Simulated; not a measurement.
# Cu4O8, a composed functional +U: a self-consistent calculation at fixed positions

Program: an electronic-structure code (development build), plane waves with its own PAW datasets. The cell is a known structure type with other elements put in, at an estimated volume. It was generated, and needn't be a real material.

## Input

Lengths are in Å, energies in eV and positions fractional. Keys for the starting density, mixing and convergence are left out.

```yaml
crystal:
  lattice:
    - [4.337913, 0.0, 0.0]
    - [0.0, 9.264683, 0.0]
    - [0.0, 0.0, 2.787256]
  atoms:
    - { symbol: Cu, position: [0.952, 0.146, 0.25], spin: 1.0 }
    - { symbol: Cu, position: [0.048, 0.854, 0.75], spin: 1.0 }
    - { symbol: Cu, position: [0.452, 0.354, 0.75], spin: 1.0 }
    - { symbol: Cu, position: [0.548, 0.646, 0.25], spin: 1.0 }
    - { symbol: O, position: [0.287, 0.801, 0.25], spin: 0.0 }
    - { symbol: O, position: [0.713, 0.199, 0.75], spin: 0.0 }
    - { symbol: O, position: [0.787, 0.699, 0.75], spin: 0.0 }
    - { symbol: O, position: [0.213, 0.301, 0.25], spin: 0.0 }
    - { symbol: O, position: [0.802, 0.944, 0.25], spin: 0.0 }
    - { symbol: O, position: [0.198, 0.056, 0.75], spin: 0.0 }
    - { symbol: O, position: [0.302, 0.556, 0.75], spin: 0.0 }
    - { symbol: O, position: [0.698, 0.444, 0.25], spin: 0.0 }
kpoints:
  mp_grid: { grid: [4, 2, 6], shift: [0.0, 0.0, 0.5] }
magnetization:
  spin_polarized: true
scf:
  occupations: { method: cold, width: 0.0184 }
hamiltonian:
  pseudopotentials: { kind: paw }
  xc:
    exchange: { pbe: { weight: 1.0, kappa: 0.637, mu: 0.2287 } }
    correlation: pbe
  hubbard:
    projectors: all-electron-ortho-atomic
    sites: [{ species: Cu, l: d, u_eff: 5.2 }]
basis:
  ecutwfc: 420
```

## Result

- Free energy: -31015.3183 eV per cell, -2584.6099 eV per atom (its zero depends on the PAW datasets)
- Energy extrapolated to zero smearing: -31015.3185 eV per cell
- Valence electrons: 124
- k-points at the start of the run: 24 (the crystal's symmetry wasn't imposed)
- Spin: collinear
- Total spin moment of the cell: about 2.7 μB

Electrons near each atom are the smooth valence density's integral over a sphere (radii in Å: Cu 1.40, O 0.95). The spheres may overlap, only waves up to 11 Å⁻¹ are summed, and the values aren't ionic charges. The spin moments are the program's own, from other spheres that don't overlap.

| Atom | Electrons | Spin moment, μB |
|---|---|---|
| Cu 1 | 20.31 | 0.32 |
| Cu 2 | 20.30 | 0.01 |
| Cu 3 | 20.30 | 0.01 |
| Cu 4 | 20.31 | 0.32 |
| O 5 | 5.66 | 0.04 |
| O 6 | 5.66 | 0.05 |
| O 7 | 5.66 | 0.05 |
| O 8 | 5.66 | 0.04 |
| O 9 | 5.47 | 0.38 |
| O 10 | 5.47 | 0.45 |
| O 11 | 5.47 | 0.45 |
| O 12 | 5.47 | 0.38 |

Long-wave Fourier components of the smooth valence density, as its integral over the cell times exp(-iG·r), in electrons:

| h k l | d, Å | Re | Im |
|---|---|---|---|
| 0 2 0 | 4.632 | -18.1 | -0.01 |
| 1 1 0 | 3.929 | 41.2 | -0.01 |
| 1 -1 0 | 3.929 | 41.2 | 0.01 |
| 1 2 0 | 3.166 | 16.4 | -0.01 |
| 1 -2 0 | 3.166 | -16.4 | -0.01 |
| 0 0 1 | 2.787 | 0.00 | -0.02 |
| 1 3 0 | 2.516 | -41.2 | -0.01 |
| 1 -3 0 | 2.516 | -41.2 | 0.01 |
| 0 2 1 | 2.388 | -31.2 | 0.00 |
| 0 2 -1 | 2.388 | 31.2 | 0.00 |
| 1 0 1 | 2.345 | 14.4 | 0.00 |
| 1 0 -1 | 2.345 | -14.4 | 0.00 |
| 0 4 0 | 2.316 | -37.1 | 0.01 |
| 1 1 1 | 2.273 | -39.2 | -0.01 |

This state isn't known to be the ground state.
